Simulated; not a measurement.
# N2F6H6Ga2, PBE: a self-consistent calculation at fixed positions

Program: an electronic-structure code (development build), plane waves with its own PAW datasets. The cell is a slab in vacuum. It was generated, and needn't be a real material.

## Input

Lengths are in Å, energies in eV and positions fractional. Keys for the starting density, mixing and convergence are left out.

```yaml
crystal:
  lattice:
    - [7.855827, 0.0, 0.0]
    - [1.703735, -7.389938, 0.0]
    - [0.0, 0.0, 9.499026]
  atoms:
    - { symbol: "N", position: [0.198503, 0.058212, 0.084841] }
    - { symbol: "N", position: [0.683739, 0.036419, 0.098434] }
    - { symbol: F, position: [0.860792, 0.326661, 0.070153] }
    - { symbol: F, position: [0.39885, 0.350969, 0.056015] }
    - { symbol: F, position: [0.291868, 0.704662, 0.087857] }
    - { symbol: F, position: [0.601956, 0.51644, 0.219407] }
    - { symbol: H, position: [0.269285, 0.009549, 0.186667] }
    - { symbol: H, position: [0.614328, 0.152205, 0.078664] }
    - { symbol: H, position: [0.804264, 0.041667, 0.168094] }
    - { symbol: H, position: [0.091915, 0.130473, 0.098411] }
    - { symbol: Ga, position: [0.833035, 0.500583, 0.213938] }
    - { symbol: Ga, position: [0.336354, 0.515288, 0.202279] }
    - { symbol: H, position: [0.266403, 0.13481, 0.056391] }
    - { symbol: H, position: [0.637284, 0.00151, 0.1592] }
    - { symbol: F, position: [0.089586, 0.501495, 0.20248] }
    - { symbol: F, position: [0.789979, 0.688375, 0.058381] }
kpoints:
  mp_grid: { grid: [3, 3, 1], shift: [0.5, 0.0, 0.0] }
magnetization:
  spin_polarized: false
scf:
  occupations: { method: fermi_dirac }
  lower_state_search: "off"
hamiltonian:
  pseudopotentials: { kind: paw }
  xc: pbe
basis:
  ecutwfc: 420
```

## Result

- Free energy: -13274.3663 eV per cell, -829.6479 eV per atom (its zero depends on the PAW datasets)
- Energy extrapolated to zero smearing: -13274.2593 eV per cell
- Valence electrons: 84
- k-points at the start of the run: 5
- Spin: not polarised

Electrons near each atom are the smooth valence density's integral over a sphere (radii in Å: N 1.02, F 0.96, H 0.66, Ga 1.40). The spheres may overlap, only waves up to 11 Å⁻¹ are summed, and the values aren't ionic charges.

| Atom | Electrons |
|---|---|
| N 1 | 5.51 |
| N 2 | 5.59 |
| F 3 | 6.65 |
| F 4 | 6.66 |
| F 5 | 6.67 |
| F 6 | 6.71 |
| H 7 | 0.78 |
| H 8 | 1.11 |
| H 9 | 0.74 |
| H 10 | 1.21 |
| Ga 11 | 12.48 |
| Ga 12 | 12.60 |
| H 13 | 1.19 |
| H 14 | 1.63 |
| F 15 | 6.66 |
| F 16 | 6.58 |

Long-wave Fourier components of the smooth valence density, as its integral over the cell times exp(-iG·r), in electrons:

| h k l | d, Å | Re | Im |
|---|---|---|---|
| 0 0 1 | 9.499 | 47.2 | -56.8 |
| 1 0 0 | 7.655 | -1.87 | 1.52 |
| 0 1 0 | 7.390 | -35.3 | -1.65 |
| 1 1 0 | 6.037 | 1.31 | -1.89 |
| 1 0 1 | 5.960 | -0.45 | 0.86 |
| 1 0 -1 | 5.960 | -2.31 | -0.81 |
| 0 1 1 | 5.833 | -9.24 | 28.7 |
| 0 1 -1 | 5.833 | -10.1 | -33.9 |
| 1 1 1 | 5.095 | -1.51 | -1.35 |
| 1 1 -1 | 5.095 | 2.36 | 1.99 |
| 1 -1 0 | 4.805 | -0.89 | -0.45 |
| 0 0 2 | 4.750 | -9.10 | -47.8 |
| 1 -1 1 | 4.287 | 1.26 | 1.99 |
| 1 -1 -1 | 4.287 | -0.75 | -2.69 |

This state isn't known to be the ground state.
